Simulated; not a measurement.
# Ga2Na2P4K4, PBEsol: a self-consistent calculation at fixed positions

Program: an electronic-structure code (development build), plane waves with its own PAW datasets. The cell is a slab in vacuum. It was generated, and needn't be a real material.

## Input

Lengths are in Å, energies in eV and positions fractional. Keys for the starting density, mixing and convergence are left out.

```yaml
crystal:
  lattice:
    - [8.53152, 0.0, 0.0]
    - [2.574285, -6.033386, 0.0]
    - [0.0, 0.0, 19.89754775]
  atoms:
    - { symbol: Ga, position: [0.935946, 0.530774, 0.42866815] }
    - { symbol: Ga, position: [0.764203, 0.627467, 0.57547483] }
    - { symbol: Na, position: [0.748403, 0.135632, 0.57567321] }
    - { symbol: Na, position: [0.93476, 0.041562, 0.43239942] }
    - { symbol: P, position: [0.164968, 0.612334, 0.38085066] }
    - { symbol: P, position: [0.530185, 0.547803, 0.61914934] }
    - { symbol: P, position: [0.684527, 0.856474, 0.47187049] }
    - { symbol: P, position: [0.004226, 0.284956, 0.530076] }
    - { symbol: K, position: [0.551326, 0.474958, 0.45023977] }
    - { symbol: K, position: [0.122296, 0.689889, 0.5567927] }
    - { symbol: K, position: [0.297227, 0.083914, 0.40364519] }
    - { symbol: K, position: [0.381264, 0.059553, 0.59566997] }
kpoints:
  mp_grid: { grid: [3, 3, 1], shift: [0.5, 0.5, 0.0] }
magnetization:
  spin_polarized: false
scf:
  occupations: { method: fermi_dirac }
hamiltonian:
  pseudopotentials: { kind: paw }
  xc: pbesol
basis:
  ecutwfc: 420
```

## Result

- Free energy: -19463.6232 eV per cell, -1621.9686 eV per atom (its zero depends on the PAW datasets)
- Energy extrapolated to zero smearing: -19463.5327 eV per cell
- Valence electrons: 100
- k-points at the start of the run: 5
- Spin: not polarised

Electrons near each atom are the smooth valence density's integral over a sphere (radii in Å: Ga 1.40, Na 1.40, P 1.39, K 1.40). The spheres may overlap, only waves up to 11 Å⁻¹ are summed, and the values aren't ionic charges.

| Atom | Electrons |
|---|---|
| Ga 1 | 11.98 |
| Ga 2 | 11.99 |
| Na 3 | 8.33 |
| Na 4 | 8.33 |
| P 5 | 4.21 |
| P 6 | 4.23 |
| P 7 | 4.36 |
| P 8 | 4.39 |
| K 9 | 7.84 |
| K 10 | 7.85 |
| K 11 | 7.83 |
| K 12 | 7.83 |

Long-wave Fourier components of the smooth valence density, as its integral over the cell times exp(-iG·r), in electrons:

| h k l | d, Å | Re | Im |
|---|---|---|---|
| 0 0 1 | 19.898 | -87.1 | 1.10 |
| 0 0 2 | 9.949 | 54.1 | -1.60 |
| 1 0 0 | 7.847 | 10.4 | 13.5 |
| 1 0 1 | 7.300 | -17.4 | -22.4 |
| 1 0 -1 | 7.300 | -3.37 | -4.90 |
| 0 0 3 | 6.633 | -14.8 | 1.16 |
| 1 0 2 | 6.161 | 20.2 | 26.1 |
| 1 0 -2 | 6.161 | -0.46 | 0.47 |
| 1 1 0 | 6.071 | -9.15 | -6.02 |
| 0 1 0 | 6.033 | -8.79 | 4.95 |
| 1 1 1 | 5.807 | 9.19 | 5.93 |
| 1 1 -1 | 5.807 | 6.38 | 4.37 |
| 0 1 1 | 5.774 | 5.80 | -3.41 |
| 0 1 -1 | 5.774 | 9.66 | -5.07 |

This state isn't known to be the ground state.
